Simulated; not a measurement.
# YRu2Si2, HSE06: a self-consistent calculation at fixed positions

Program: an electronic-structure code (development build), plane waves with its own PAW datasets. The cell matches entry 1538179 of the Crystallography Open Database, at 1.042 times its volume per atom.

## Input

Lengths are in Å, energies in eV and positions fractional. Keys for the starting density, mixing and convergence are left out.

```yaml
crystal:
  lattice:
    - [-2.10637844, 2.10637844, 4.83402118]
    - [2.10637844, -2.10637844, 4.83402118]
    - [2.10637844, 2.10637844, -4.83402118]
  atoms:
    - { symbol: "Y", position: [0.0, 0.0, 0.0], spin: 0.0 }
    - { symbol: Ru, position: [0.75, 0.25, 0.5], spin: 2.0 }
    - { symbol: Ru, position: [0.25, 0.75, 0.5], spin: -2.0 }
    - { symbol: Si, position: [0.375, 0.375, 0.0], spin: 0.0 }
    - { symbol: Si, position: [0.625, 0.625, 0.0], spin: 0.0 }
kpoints:
  mp_grid: { grid: [3, 3, 4], shift: [0, 0, 0] }
magnetization:
  spin_polarized: true
scf:
  occupations: { method: methfessel_paxton, width: 0.0215 }
hamiltonian:
  pseudopotentials: { kind: paw }
  xc: hse06
basis:
  ecutwfc: 420
```

## Result

The hybrid ran on the mesh above. Its free energy and density were then corrected to a 5×5×6 mesh, by adding the change that a PBE run showed between the two meshes.

- Free energy: -16889.3550 eV per cell, -3377.8710 eV per atom (its zero depends on the PAW datasets)
- Valence electrons: 51
- k-points at the start of the run: 14
- Spin: collinear
- Total spin moment of the cell: about -0.5 μB

Electrons near each atom are the smooth valence density's integral over a sphere (radii in Å: Y 1.40, Ru 1.40, Si 1.40). The spheres may overlap, only waves up to 11 Å⁻¹ are summed, and the values aren't ionic charges. The spin moments are the program's own, from other spheres that don't overlap.

| Atom | Electrons | Spin moment, μB |
|---|---|---|
| Y 1 | 8.74 | -0.08 |
| Ru 2 | 15.38 | -0.15 |
| Ru 3 | 15.38 | -0.15 |
| Si 4 | 3.84 | 0.00 |
| Si 5 | 3.84 | 0.00 |

Long-wave Fourier components of the smooth valence density, as its integral over the cell times exp(-iG·r), in electrons:

| h k l | d, Å | Re | Im |
|---|---|---|---|
| 1 1 -1 | 4.834 | -18.4 | 0.00 |
| 0 1 0 | 3.862 | 4.04 | 0.00 |
| 0 1 -1 | 3.862 | 4.04 | 0.00 |
| 1 0 0 | 3.862 | 4.04 | 0.00 |
| 1 0 -1 | 3.862 | 4.04 | 0.00 |
| 0 0 1 | 2.979 | -12.0 | 0.00 |
| 1 -1 0 | 2.979 | -12.0 | 0.00 |
| 1 2 -2 | 2.560 | 5.07 | 0.00 |
| 1 2 -1 | 2.560 | 5.07 | 0.00 |
| 2 1 -2 | 2.560 | 5.07 | 0.00 |
| 2 1 -1 | 2.560 | 5.07 | 0.00 |
| 0 2 -1 | 2.536 | 20.3 | 0.00 |
| 1 1 0 | 2.536 | 20.3 | 0.00 |
| 1 1 -2 | 2.536 | 20.4 | 0.00 |

This state isn't known to be the ground state.
